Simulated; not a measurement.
# Hf10Sn6, PBE: a self-consistent calculation at fixed positions

Program: an electronic-structure code (development build), plane waves with its own PAW datasets. The cell is strained, with displaced atoms. It was generated, and needn't be a real material.

## Input

Lengths are in Å, energies in eV and positions fractional. Keys for the starting density, mixing and convergence are left out.

```yaml
crystal:
  lattice:
    - [8.625577, -0.129674, -0.309087]
    - [-4.42509, 7.306619, 0.25753]
    - [-0.214493, 0.082524, 5.91081]
  atoms:
    - { symbol: Hf, position: [0.338861, 0.670352, 0.019597] }
    - { symbol: Hf, position: [0.662923, 0.330152, 0.495238] }
    - { symbol: Hf, position: [0.673907, 0.352648, 0.043165] }
    - { symbol: Hf, position: [0.320261, 0.642656, 0.510093] }
    - { symbol: Sn, position: [0.597059, 0.984652, 0.240899] }
    - { symbol: Sn, position: [0.632574, 0.612395, 0.734739] }
    - { symbol: Sn, position: [0.971005, 0.559832, 0.235653] }
    - { symbol: Sn, position: [0.403083, 0.992326, 0.776177] }
    - { symbol: Sn, position: [0.400246, 0.400631, 0.259897] }
    - { symbol: Sn, position: [0.001508, 0.396379, 0.795031] }
    - { symbol: Hf, position: [0.230153, 0.022796, 0.240157] }
    - { symbol: Hf, position: [0.235058, 0.193196, 0.77256] }
    - { symbol: Hf, position: [0.961011, 0.257206, 0.23128] }
    - { symbol: Hf, position: [0.783505, 0.00098, 0.751947] }
    - { symbol: Hf, position: [0.7946, 0.786965, 0.256559] }
    - { symbol: Hf, position: [0.990417, 0.787628, 0.750554] }
kpoints:
  mp_grid: { grid: [3, 3, 3], shift: [0.5, 0.0, 0.5] }
magnetization:
  spin_polarized: false
scf:
  occupations: { method: fermi_dirac }
  lower_state_search: "off"
hamiltonian:
  pseudopotentials: { kind: paw }
  xc: pbe
basis:
  ecutwfc: 420
```

## Result

- Free energy: -193359.2832 eV per cell, -12084.9552 eV per atom (its zero depends on the PAW datasets)
- Energy extrapolated to zero smearing: -193359.0624 eV per cell
- Valence electrons: 344
- k-points at the start of the run: 14
- Spin: not polarised

Electrons near each atom are the smooth valence density's integral over a sphere (radii in Å: Hf 1.40, Sn 1.40). The spheres may overlap, only waves up to 11 Å⁻¹ are summed, and the values aren't ionic charges.

| Atom | Electrons |
|---|---|
| Hf 1 | 24.08 |
| Hf 2 | 24.07 |
| Hf 3 | 24.29 |
| Hf 4 | 23.94 |
| Sn 5 | 12.54 |
| Sn 6 | 12.55 |
| Sn 7 | 12.76 |
| Sn 8 | 12.49 |
| Sn 9 | 12.52 |
| Sn 10 | 12.53 |
| Hf 11 | 23.80 |
| Hf 12 | 23.85 |
| Hf 13 | 24.06 |
| Hf 14 | 23.81 |
| Hf 15 | 23.78 |
| Hf 16 | 23.94 |

Long-wave Fourier components of the smooth valence density, as its integral over the cell times exp(-iG·r), in electrons:

| h k l | d, Å | Re | Im |
|---|---|---|---|
| 1 -1 0 | 7.493 | -1.93 | -6.06 |
| 1 0 0 | 7.305 | 3.32 | 9.98 |
| 0 1 0 | 7.237 | -2.73 | -4.16 |
| 0 0 1 | 5.898 | 11.1 | -8.87 |
| 1 -1 -1 | 4.816 | -5.78 | -13.1 |
| 1 0 -1 | 4.698 | -2.59 | -7.80 |
| 0 1 1 | 4.633 | -7.08 | 11.5 |
| 0 1 -1 | 4.514 | 14.6 | -18.9 |
| 1 0 1 | 4.486 | 13.6 | -0.03 |
| 1 -1 1 | 4.472 | -3.30 | 14.5 |
| 2 -1 0 | 4.303 | 21.6 | -0.14 |
| 1 -2 0 | 4.262 | 48.9 | -19.3 |
| 1 1 0 | 4.157 | 25.3 | -4.21 |
| 2 -2 0 | 3.747 | -44.6 | -39.9 |

This state isn't known to be the ground state.
